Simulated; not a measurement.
# NiO2Ag2, PBE0: a self-consistent calculation at fixed positions

Program: an electronic-structure code (development build), plane waves with its own PAW datasets. The cell matches entry 1509682 of the Crystallography Open Database, at 0.991 times its volume per atom.

## Input

Lengths are in Å, energies in eV and positions fractional. Keys for the starting density, mixing and convergence are left out.

```yaml
crystal:
  lattice:
    - [2.51637263, 1.45281544, 0.0]
    - [2.51637263, -1.45281544, 0.0]
    - [1.6775884, 0.0, -8.00501357]
  atoms:
    - { symbol: Ni, position: [0.0, 0.0, 0.0], spin: 2.0 }
    - { symbol: O, position: [0.3894, 0.3894, 0.8733], spin: 0.0 }
    - { symbol: O, position: [0.6106, 0.6106, 0.1267], spin: 0.0 }
    - { symbol: Ag, position: [0.7911, 0.7911, 0.64113], spin: 0.0 }
    - { symbol: Ag, position: [0.2089, 0.2089, 0.35887], spin: 0.0 }
kpoints:
  mp_grid: { grid: [7, 7, 3], shift: [0, 0, 0] }
magnetization:
  spin_polarized: true
scf:
  occupations: { method: fermi_dirac }
hamiltonian:
  pseudopotentials: { kind: paw }
  xc: pbe0
basis:
  ecutwfc: 420
```

## Result

- Free energy: -22156.2768 eV per cell, -4431.2554 eV per atom (its zero depends on the PAW datasets)
- Energy extrapolated to zero smearing: -22156.2723 eV per cell
- Valence electrons: 68
- k-points at the start of the run: 44
- Spin: collinear
- Total spin moment of the cell: about 1.1 μB

Electrons near each atom are the smooth valence density's integral over a sphere (radii in Å: Ni 1.38, O 0.95, Ag 1.40). The spheres may overlap, only waves up to 11 Å⁻¹ are summed, and the values aren't ionic charges. The spin moments are the program's own, from other spheres that don't overlap.

| Atom | Electrons | Spin moment, μB |
|---|---|---|
| Ni 1 | 18.34 | 1.05 |
| O 2 | 5.69 | -0.02 |
| O 3 | 5.69 | -0.02 |
| Ag 4 | 18.08 | 0.00 |
| Ag 5 | 18.08 | 0.00 |

Long-wave Fourier components of the smooth valence density, as the integral over the cell of the density times exp(-iG·r), in electrons:

| h k l | d, Å | Re | Im |
|---|---|---|---|
| 0 0 1 | 8.005 | 2.69 | 0.00 |
| 0 0 2 | 4.003 | 8.91 | 0.00 |
| 0 0 3 | 2.668 | 27.0 | 0.00 |
| 1 1 1 | 2.503 | 11.4 | 0.00 |
| 0 1 0 | 2.503 | 11.8 | 0.00 |
| 1 0 0 | 2.503 | 11.8 | 0.00 |
| 1 1 0 | 2.463 | -5.18 | 0.00 |
| 0 1 1 | 2.463 | -8.02 | 0.00 |
| 1 0 1 | 2.463 | -8.02 | 0.00 |
| 1 1 2 | 2.321 | 17.8 | 0.00 |
| 0 1 -1 | 2.321 | 16.3 | 0.00 |
| 1 0 -1 | 2.321 | 16.3 | 0.00 |
| 1 1 -1 | 2.229 | 35.0 | 0.00 |
| 0 1 2 | 2.229 | 33.2 | 0.00 |

This state isn't known to be the ground state.
